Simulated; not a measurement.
# VN, BLYP +U: a self-consistent calculation at fixed positions

Program: an electronic-structure code (development build), plane waves with its own PAW datasets. The cell matches entry 9008765 of the Crystallography Open Database, at 0.989 times its volume per atom.

## Input

Lengths are in Å, energies in eV and positions fractional. Keys for the starting density, mixing and convergence are left out.

```yaml
crystal:
  lattice:
    - [0.0, 2.056512, 2.056512]
    - [2.056512, 0.0, 2.056512]
    - [2.056512, 2.056512, 0.0]
  atoms:
    - { symbol: V, position: [0.5, 0.5, 0.5] }
    - { symbol: "N", position: [0.0, 0.0, 0.0] }
kpoints:
  mp_grid: { grid: [7, 7, 7], shift: [0.0, 0.0, 0.0] }
magnetization:
  spin_polarized: false
scf:
  occupations: { method: fermi_dirac, width: 0.0235 }
  lower_state_search: "off"
hamiltonian:
  pseudopotentials: { kind: paw }
  xc: blyp
  hubbard:
    projectors: all-electron-ortho-atomic
    sites: [{ species: V, l: d, u_eff: 4.45 }]
basis:
  ecutwfc: 420
```

## Result

- Free energy: -3301.1076 eV per cell, -1650.5538 eV per atom (its zero depends on the PAW datasets)
- Energy extrapolated to zero smearing: -3301.1067 eV per cell
- Valence electrons: 18
- k-points at the start of the run: 20
- Spin: not polarised

Electrons near each atom are the smooth valence density's integral over a sphere (radii in Å: V 1.40, N 1.02). The spheres may overlap, only waves up to 11 Å⁻¹ are summed, and the values aren't ionic charges.

| Atom | Electrons |
|---|---|
| V 1 | 13.06 |
| N 2 | 5.17 |

Eigenvalues of the Hubbard occupation matrices (for one spin):

- V 1 3d: 0.28 0.28 0.43 0.43 0.43

Long-wave Fourier components of the smooth valence density, as its integral over the cell times exp(-iG·r), in electrons:

| h k l | d, Å | Re | Im |
|---|---|---|---|
| 0 0 1 | 2.375 | -4.09 | 0.00 |
| 0 1 0 | 2.375 | -4.09 | 0.00 |
| 1 0 0 | 2.375 | -4.09 | 0.00 |
| 1 1 1 | 2.375 | -4.09 | 0.00 |
| 0 1 1 | 2.057 | 8.12 | 0.00 |
| 1 0 1 | 2.057 | 8.12 | 0.00 |
| 1 1 0 | 2.057 | 8.12 | 0.00 |
| 0 1 -1 | 1.454 | 4.49 | 0.00 |
| 1 0 -1 | 1.454 | 4.49 | 0.00 |
| 1 1 2 | 1.454 | 4.49 | 0.00 |
| 1 2 1 | 1.454 | 4.49 | 0.00 |
| 1 -1 0 | 1.454 | 4.49 | 0.00 |
| 2 1 1 | 1.454 | 4.49 | 0.00 |
| 0 1 2 | 1.240 | -1.92 | 0.00 |

A later search on this cell and these settings reached a lower state, so the state above isn't the ground state.
